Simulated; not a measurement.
# N2CaC, PBE: a self-consistent calculation at fixed positions

Program: an electronic-structure code (development build), plane waves with its own PAW datasets. The cell is strained, with displaced atoms. It was generated, and needn't be a real material.

## Input

Lengths are in Å, energies in eV and positions fractional. Keys for the starting density, mixing and convergence are left out.

```yaml
crystal:
  lattice:
    - [1.322914, -3.528788, 0.011625]
    - [-0.039195, 1.993356, -3.087679]
    - [4.250377, 3.491377, 0.03267]
  atoms:
    - { symbol: "N", position: [0.424366, 0.584164, 0.264144] }
    - { symbol: "N", position: [0.595311, 0.438406, 0.736987] }
    - { symbol: Ca, position: [0.000678, 0.006324, 0.999758] }
    - { symbol: C, position: [0.50635, 0.506418, 0.503445] }
kpoints:
  mp_grid: { grid: [6, 6, 4], shift: [0.5, 0.0, 0.5] }
magnetization:
  spin_polarized: false
scf:
  occupations: { method: fermi_dirac }
  lower_state_search: "off"
hamiltonian:
  pseudopotentials: { kind: paw }
  xc: pbe
basis:
  ecutwfc: 420
```

## Result

- Free energy: -2839.1781 eV per cell, -709.7945 eV per atom (its zero depends on the PAW datasets)
- Energy extrapolated to zero smearing: -2839.1781 eV per cell
- Valence electrons: 24
- k-points at the start of the run: 72
- Spin: not polarised

Electrons near each atom are the smooth valence density's integral over a sphere (radii in Å: N 1.02, Ca 1.40, C 1.06). The spheres may overlap, only waves up to 11 Å⁻¹ are summed, and the values aren't ionic charges.

| Atom | Electrons |
|---|---|
| N 1 | 5.36 |
| N 2 | 5.42 |
| Ca 3 | 8.45 |
| C 4 | 5.41 |

Long-wave Fourier components of the smooth valence density, as the integral over the cell of the density times exp(-iG·r), in electrons:

| h k l | d, Å | Re | Im |
|---|---|---|---|
| 0 0 1 | 5.097 | 3.88 | 0.06 |
| 1 0 0 | 3.174 | -2.68 | 0.46 |
| 1 -1 -1 | 3.155 | -2.84 | 0.06 |
| 0 1 0 | 3.087 | -2.87 | 0.31 |
| 1 -1 0 | 3.000 | 11.6 | 0.23 |
| 1 0 -1 | 2.957 | 11.7 | -0.30 |
| 0 1 1 | 2.916 | 11.1 | -0.61 |
| 0 0 2 | 2.549 | 0.62 | -0.02 |
| 1 0 1 | 2.491 | 3.87 | 0.04 |
| 1 -1 -2 | 2.449 | 4.03 | 0.20 |
| 0 1 -1 | 2.430 | 4.19 | -0.07 |
| 1 -1 1 | 2.243 | 6.86 | 0.23 |
| 1 0 -2 | 2.200 | 6.54 | -0.26 |
| 0 1 2 | 2.196 | 6.76 | -0.33 |

This state isn't known to be the ground state.
